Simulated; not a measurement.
# NaMnCl2F11, r2SCAN: a self-consistent calculation at fixed positions

Program: an electronic-structure code (development build), plane waves with its own PAW datasets. The cell is a known structure type with other elements put in, then strained and with its atoms displaced. It was generated, and needn't be a real material.

## Input

Lengths are in Å, energies in eV and positions fractional. Keys for the starting density, mixing and convergence are left out.

```yaml
crystal:
  lattice:
    - [4.648904, 3.511781, -0.083823]
    - [4.717691, -3.604489, -0.124702]
    - [3.680219, -0.076904, -6.971458]
  atoms:
    - { symbol: Na, position: [0.966589, 0.028734, 0.98288] }
    - { symbol: Mn, position: [0.012723, 0.993559, 0.473283] }
    - { symbol: Cl, position: [0.478463, 0.534636, 0.735141] }
    - { symbol: Cl, position: [0.484417, 0.484928, 0.252701] }
    - { symbol: F, position: [0.462546, 0.475106, 0.517941] }
    - { symbol: F, position: [0.320434, 0.689108, 0.019758] }
    - { symbol: F, position: [0.68076, 0.349446, 0.974731] }
    - { symbol: F, position: [0.278468, 0.280587, 0.31394] }
    - { symbol: F, position: [0.801724, 0.757389, 0.592745] }
    - { symbol: F, position: [0.283973, 0.281022, 0.896835] }
    - { symbol: F, position: [0.71747, 0.694413, 0.095027] }
    - { symbol: F, position: [0.230821, 0.811753, 0.67201] }
    - { symbol: F, position: [0.223198, 0.753708, 0.317062] }
    - { symbol: F, position: [0.74761, 0.215412, 0.330792] }
    - { symbol: F, position: [0.78127, 0.221107, 0.685642] }
kpoints:
  mp_grid: { grid: [4, 4, 3], shift: [0.0, 0.5, 0.5] }
magnetization:
  spin_polarized: false
scf:
  occupations: { method: fermi_dirac }
  lower_state_search: "off"
hamiltonian:
  pseudopotentials: { kind: paw }
  xc: r2scan
basis:
  ecutwfc: 500
```

## Result

- Free energy: -16446.4701 eV per cell, -1096.4313 eV per atom (its zero depends on the PAW datasets)
- Energy extrapolated to zero smearing: -16446.2648 eV per cell
- Valence electrons: 115
- k-points at the start of the run: 24
- Spin: not polarised

Electrons near each atom are the smooth valence density's integral over a sphere (radii in Å: Na 1.40, Mn 1.40, Cl 1.28, F 0.96). The spheres may overlap, only waves up to 11 Å⁻¹ are summed, and the values aren't ionic charges.

| Atom | Electrons |
|---|---|
| Na 1 | 8.23 |
| Mn 2 | 14.17 |
| Cl 3 | 5.96 |
| Cl 4 | 6.32 |
| F 5 | 6.62 |
| F 6 | 6.57 |
| F 7 | 6.59 |
| F 8 | 6.70 |
| F 9 | 6.66 |
| F 10 | 6.57 |
| F 11 | 6.62 |
| F 12 | 6.62 |
| F 13 | 6.66 |
| F 14 | 6.65 |
| F 15 | 6.59 |

Long-wave Fourier components of the smooth valence density, as its integral over the cell times exp(-iG·r), in electrons:

| h k l | d, Å | Re | Im |
|---|---|---|---|
| 0 0 1 | 6.888 | -8.11 | -2.37 |
| 0 1 0 | 5.401 | -1.74 | -0.89 |
| 1 0 0 | 5.339 | -0.49 | -2.01 |
| 0 1 1 | 5.154 | -9.87 | -1.57 |
| 1 0 1 | 5.040 | -12.2 | 2.64 |
| 1 1 1 | 4.648 | -8.86 | -5.61 |
| 1 1 0 | 4.093 | 47.3 | 5.30 |
| 1 0 -1 | 3.702 | -3.79 | 0.54 |
| 0 1 -1 | 3.700 | -7.68 | -4.16 |
| 1 1 2 | 3.651 | 3.70 | 3.31 |
| 1 -1 0 | 3.557 | 24.4 | -0.79 |
| 0 1 2 | 3.467 | 33.9 | 10.1 |
| 0 0 2 | 3.444 | 14.7 | 2.80 |
| 1 0 2 | 3.414 | 27.7 | 10.0 |

This state isn't known to be the ground state.
